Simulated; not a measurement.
# AgSe, a composed functional: a self-consistent calculation at fixed positions

Program: an electronic-structure code (development build), plane waves with its own PAW datasets. The system is an isolated atom, molecule or cluster in a periodic box.

## Input

Lengths are in Å, energies in eV and positions fractional. Keys for the starting density, mixing and convergence are left out.

```yaml
crystal:
  lattice:
    - [12.964218, 0.0, 0.0]
    - [0.0, 11.523929, 0.0]
    - [0.0, 0.0, 10.560243]
  atoms:
    - { symbol: Ag, position: [0.574649, 0.38729, 0.022924] }
    - { symbol: Se, position: [0.489994, 0.540325, 0.921051] }
kpoints:
  mp_grid: { grid: [1, 1, 1], shift: [0.0, 0.0, 0.0] }
magnetization:
  spin_polarized: false
scf:
  occupations: { method: fermi_dirac }
  lower_state_search: "off"
hamiltonian:
  pseudopotentials: { kind: paw }
  xc: { exchange: { rpw86: 0.78, rpbe: 0.22 }, correlation: pbe }
basis:
  ecutwfc: 420
```

## Result

- Free energy: -13122.2513 eV per cell, -6561.1257 eV per atom (its zero depends on the PAW datasets)
- Energy extrapolated to zero smearing: -13122.1388 eV per cell
- Valence electrons: 35
- k-points at the start of the run: 1
- Spin: not polarised

Electrons near each atom are the smooth valence density's integral over a sphere (radii in Å: Ag 1.40, Se 1.40). The spheres may overlap, only waves up to 11 Å⁻¹ are summed, and the values aren't ionic charges.

| Atom | Electrons |
|---|---|
| Ag 1 | 17.94 |
| Se 2 | 14.76 |

Long-wave Fourier components of the smooth valence density, as its integral over the cell times exp(-iG·r), in electrons:

| h k l | d, Å | Re | Im |
|---|---|---|---|
| 1 0 0 | 12.964 | -32.1 | 7.26 |
| 0 1 0 | 11.524 | -29.1 | -7.87 |
| 0 0 1 | 10.560 | 31.6 | 4.86 |
| 1 1 0 | 8.613 | 32.3 | 1.29 |
| 1 -1 0 | 8.613 | 21.5 | -11.7 |
| 1 0 1 | 8.188 | -27.4 | 2.07 |
| 1 0 -1 | 8.188 | -30.5 | 12.0 |
| 0 1 1 | 7.786 | -29.5 | -13.0 |
| 0 1 -1 | 7.786 | -22.8 | -2.91 |
| 1 1 1 | 6.675 | 31.1 | 6.05 |
| 1 1 -1 | 6.675 | 27.3 | -2.95 |
| 1 -1 1 | 6.675 | 14.6 | -6.00 |
| 1 -1 -1 | 6.675 | 23.3 | -17.3 |
| 2 0 0 | 6.482 | 24.7 | -11.9 |

This state isn't known to be the ground state.
